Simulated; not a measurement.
# RhHf3N, r2SCAN +U: a self-consistent calculation at fixed positions

Program: an electronic-structure code (development build), plane waves with its own PAW datasets. The cell is a known structure type with other elements put in, then strained and with its atoms displaced. It was generated, and needn't be a real material.

## Input

Lengths are in Å, energies in eV and positions fractional. Keys for the starting density, mixing and convergence are left out.

```yaml
crystal:
  lattice:
    - [4.370694, 0.000316, -0.000189]
    - [0.000316, 4.37193, 0.00081]
    - [-0.000189, 0.00081, 4.372109]
  atoms:
    - { symbol: Rh, position: [0.995703, 0.987411, 0.107091] }
    - { symbol: Hf, position: [0.992922, 0.439946, 0.465792] }
    - { symbol: Hf, position: [0.509965, 0.991045, 0.485524] }
    - { symbol: Hf, position: [0.441789, 0.548841, 0.95631] }
    - { symbol: "N", position: [0.502404, 0.464987, 0.511679] }
kpoints:
  mp_grid: { grid: [4, 4, 4], shift: [0.0, 0.0, 0.0] }
magnetization:
  spin_polarized: false
scf:
  occupations: { method: gaussian, width: 0.1033 }
  lower_state_search: "off"
hamiltonian:
  pseudopotentials: { kind: paw }
  xc: r2scan
  hubbard:
    projectors: all-electron-ortho-atomic
    sites: [{ species: Hf, l: d, u_eff: 2.36 }]
basis:
  ecutwfc: 500
```

## Result

- Free energy: -53995.7814 eV per cell, -10799.1563 eV per atom (its zero depends on the PAW datasets)
- Energy extrapolated to zero smearing: -53995.7757 eV per cell
- Valence electrons: 100
- k-points at the start of the run: 36
- Spin: not polarised

Electrons near each atom are the smooth valence density's integral over a sphere (radii in Å: Rh 1.40, Hf 1.40, N 1.02). The spheres may overlap, only waves up to 11 Å⁻¹ are summed, and the values aren't ionic charges.

| Atom | Electrons |
|---|---|
| Rh 1 | 16.43 |
| Hf 2 | 24.25 |
| Hf 3 | 24.25 |
| Hf 4 | 24.20 |
| N 5 | 5.28 |

Eigenvalues of the Hubbard occupation matrices (for one spin):

- Hf 2 5d: 0.23 0.26 0.28 0.31 0.40
- Hf 3 5d: 0.22 0.25 0.27 0.32 0.41
- Hf 4 5d: 0.20 0.24 0.26 0.35 0.41

Long-wave Fourier components of the smooth valence density, as its integral over the cell times exp(-iG·r), in electrons:

| h k l | d, Å | Re | Im |
|---|---|---|---|
| 0 0 1 | 4.372 | -14.8 | -8.94 |
| 0 1 0 | 4.372 | -9.01 | -0.03 |
| 1 0 0 | 4.371 | -10.1 | -4.86 |
| 0 1 1 | 3.092 | -8.03 | 2.14 |
| 1 1 0 | 3.091 | -1.81 | -4.20 |
| 1 0 -1 | 3.091 | -5.73 | 6.04 |
| 1 0 1 | 3.091 | -1.33 | -21.6 |
| 0 1 -1 | 3.091 | -3.60 | 21.8 |
| 1 -1 0 | 3.091 | -6.13 | 17.5 |
| 1 1 1 | 2.524 | 46.5 | 10.1 |
| 1 -1 -1 | 2.524 | 46.4 | 0.52 |
| 1 1 -1 | 2.524 | 48.5 | 3.84 |
| 1 -1 1 | 2.523 | 43.2 | 5.11 |
| 0 0 2 | 2.186 | 40.9 | 7.34 |

This state isn't known to be the ground state.
